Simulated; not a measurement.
# C2SeSH4, r2SCAN: a self-consistent calculation at fixed positions

Program: an electronic-structure code (development build), plane waves with its own PAW datasets. The system is an isolated atom, molecule or cluster in a periodic box.

## Input

Lengths are in Å, energies in eV and positions fractional. Keys for the starting density, mixing and convergence are left out.

```yaml
crystal:
  lattice:
    - [14.273874, 0.0, 0.0]
    - [0.0, 13.061311, 0.0]
    - [0.0, 0.0, 10.923654]
  atoms:
    - { symbol: C, position: [0.595377614, 0.412538951, 0.558036793], spin: 2.0 }
    - { symbol: Se, position: [0.625294164, 0.551368801, 0.50545851] }
    - { symbol: S, position: [0.493771016, 0.629329582, 0.571510756] }
    - { symbol: C, position: [0.411793163, 0.531010954, 0.518825561] }
    - { symbol: H, position: [0.657608864, 0.370670418, 0.570685221] }
    - { symbol: H, position: [0.422173653, 0.463549632, 0.575949597] }
    - { symbol: H, position: [0.425486208, 0.514017888, 0.424050403] }
    - { symbol: H, position: [0.342391136, 0.559164711, 0.529093555] }
kpoints:
  mp_grid: { grid: [1, 1, 1], shift: [0.0, 0.0, 0.0] }
magnetization:
  spin_polarized: true
scf:
  occupations: { method: gaussian, width: 0.0857 }
hamiltonian:
  pseudopotentials: { kind: paw }
  xc: r2scan
basis:
  ecutwfc: 500
```

## Result

- Free energy: -6947.4534 eV per cell, -868.4317 eV per atom (its zero depends on the PAW datasets)
- Energy extrapolated to zero smearing: -6947.4534 eV per cell
- Valence electrons: 34
- k-points at the start of the run: 1
- Spin: collinear
- Total spin moment of the cell: about 0.0 μB

Electrons near each atom are the smooth valence density's integral over a sphere (radii in Å: C 1.06, Se 1.40, S 1.32, H 0.66). The spheres may overlap, only waves up to 11 Å⁻¹ are summed, and the values aren't ionic charges. The spin moments are the program's own, from other spheres that don't overlap.

| Atom | Electrons | Spin moment, μB |
|---|---|---|
| C 1 | 3.67 | -0.01 |
| Se 2 | 15.10 | 0.03 |
| S 3 | 5.46 | -0.02 |
| C 4 | 4.53 | 0.00 |
| H 5 | 0.92 | 0.01 |
| H 6 | 0.87 | 0.00 |
| H 7 | 0.89 | 0.00 |
| H 8 | 0.91 | 0.00 |

Long-wave Fourier components of the smooth valence density, as its integral over the cell times exp(-iG·r), in electrons:

| h k l | d, Å | Re | Im |
|---|---|---|---|
| 1 0 0 | 14.274 | -26.3 | 10.1 |
| 0 1 0 | 13.061 | -29.3 | 7.37 |
| 0 0 1 | 10.924 | -31.4 | 5.43 |
| 1 1 0 | 9.636 | 21.4 | -15.1 |
| 1 -1 0 | 9.636 | 23.4 | -2.82 |
| 1 0 1 | 8.675 | 23.1 | -14.2 |
| 1 0 -1 | 8.675 | 25.1 | -5.10 |
| 0 1 1 | 8.379 | 26.3 | -10.9 |
| 0 1 -1 | 8.379 | 28.1 | -2.65 |
| 1 1 1 | 7.226 | -17.8 | 18.1 |
| 1 1 -1 | 7.226 | -21.3 | 10.1 |
| 1 -1 1 | 7.226 | -22.0 | 5.88 |
| 1 -1 -1 | 7.226 | -21.6 | 0.16 |
| 2 0 0 | 7.137 | 8.61 | -13.0 |

This state isn't known to be the ground state.
